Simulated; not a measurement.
# P8Zn6, PBE: a self-consistent calculation at fixed positions

Program: an electronic-structure code (development build), plane waves with its own PAW datasets. The cell is a known structure type with other elements put in, then strained and with its atoms displaced. It was generated, and needn't be a real material.

## Input

Lengths are in Å, energies in eV and positions fractional. Keys for the starting density, mixing and convergence are left out.

```yaml
crystal:
  lattice:
    - [-3.809775, 3.763673, 3.838899]
    - [3.747277, -3.751399, 3.764127]
    - [3.837766, 3.779389, -3.826625]
  atoms:
    - { symbol: P, position: [0.157788, 0.153875, 0.128942] }
    - { symbol: P, position: [0.747221, 0.429862, 0.935638] }
    - { symbol: P, position: [0.498108, 0.019925, 0.329547] }
    - { symbol: P, position: [0.009609, 0.889304, 0.4943] }
    - { symbol: P, position: [0.347001, 0.514189, 0.998113] }
    - { symbol: P, position: [0.67498, 0.653406, 0.683894] }
    - { symbol: P, position: [0.96844, 0.272148, 0.478097] }
    - { symbol: P, position: [0.492536, 0.010706, 0.847662] }
    - { symbol: Zn, position: [0.313438, 0.672404, 0.391864] }
    - { symbol: Zn, position: [0.385942, 0.238681, 0.663456] }
    - { symbol: Zn, position: [0.783545, 0.907789, 0.148695] }
    - { symbol: Zn, position: [0.147844, 0.768136, 0.900605] }
    - { symbol: Zn, position: [0.597147, 0.399796, 0.272229] }
    - { symbol: Zn, position: [0.841554, 0.120148, 0.729129] }
kpoints:
  mp_grid: { grid: [4, 4, 4], shift: [0.5, 0.0, 0.5] }
magnetization:
  spin_polarized: false
scf:
  occupations: { method: fermi_dirac }
  lower_state_search: "off"
hamiltonian:
  pseudopotentials: { kind: paw }
  xc: pbe
basis:
  ecutwfc: 420
```

## Result

- Free energy: -25952.0606 eV per cell, -1853.7186 eV per atom (its zero depends on the PAW datasets)
- Energy extrapolated to zero smearing: -25951.9493 eV per cell
- Valence electrons: 112
- k-points at the start of the run: 32
- Spin: not polarised

Electrons near each atom are the smooth valence density's integral over a sphere (radii in Å: P 1.39, Zn 1.40). The spheres may overlap, only waves up to 11 Å⁻¹ are summed, and the values aren't ionic charges.

| Atom | Electrons |
|---|---|
| P 1 | 4.43 |
| P 2 | 4.77 |
| P 3 | 4.58 |
| P 4 | 4.47 |
| P 5 | 4.44 |
| P 6 | 4.43 |
| P 7 | 4.50 |
| P 8 | 4.56 |
| Zn 9 | 11.26 |
| Zn 10 | 12.04 |
| Zn 11 | 11.69 |
| Zn 12 | 11.38 |
| Zn 13 | 11.44 |
| Zn 14 | 11.53 |

Long-wave Fourier components of the smooth valence density, as its integral over the cell times exp(-iG·r), in electrons:

| h k l | d, Å | Re | Im |
|---|---|---|---|
| 1 0 -1 | 5.414 | 2.69 | -3.72 |
| 0 0 1 | 5.368 | -0.53 | 1.41 |
| 1 0 0 | 5.363 | -8.28 | 1.24 |
| 0 1 -1 | 5.346 | -5.93 | 0.41 |
| 1 -1 0 | 5.328 | 2.82 | -0.38 |
| 0 1 0 | 5.325 | 7.57 | -1.56 |
| 1 1 -1 | 3.801 | 0.00 | 8.93 |
| 1 -1 -1 | 3.792 | -3.85 | 1.75 |
| 1 -1 1 | 3.771 | 3.17 | -8.72 |
| 1 0 -2 | 3.118 | -5.76 | -15.7 |
| 1 1 -2 | 3.116 | -9.78 | -27.9 |
| 2 0 -1 | 3.115 | 2.95 | -14.6 |
| 2 -1 -1 | 3.106 | -15.4 | 21.1 |
| 0 1 -2 | 3.099 | 12.7 | 27.7 |

This state isn't known to be the ground state.
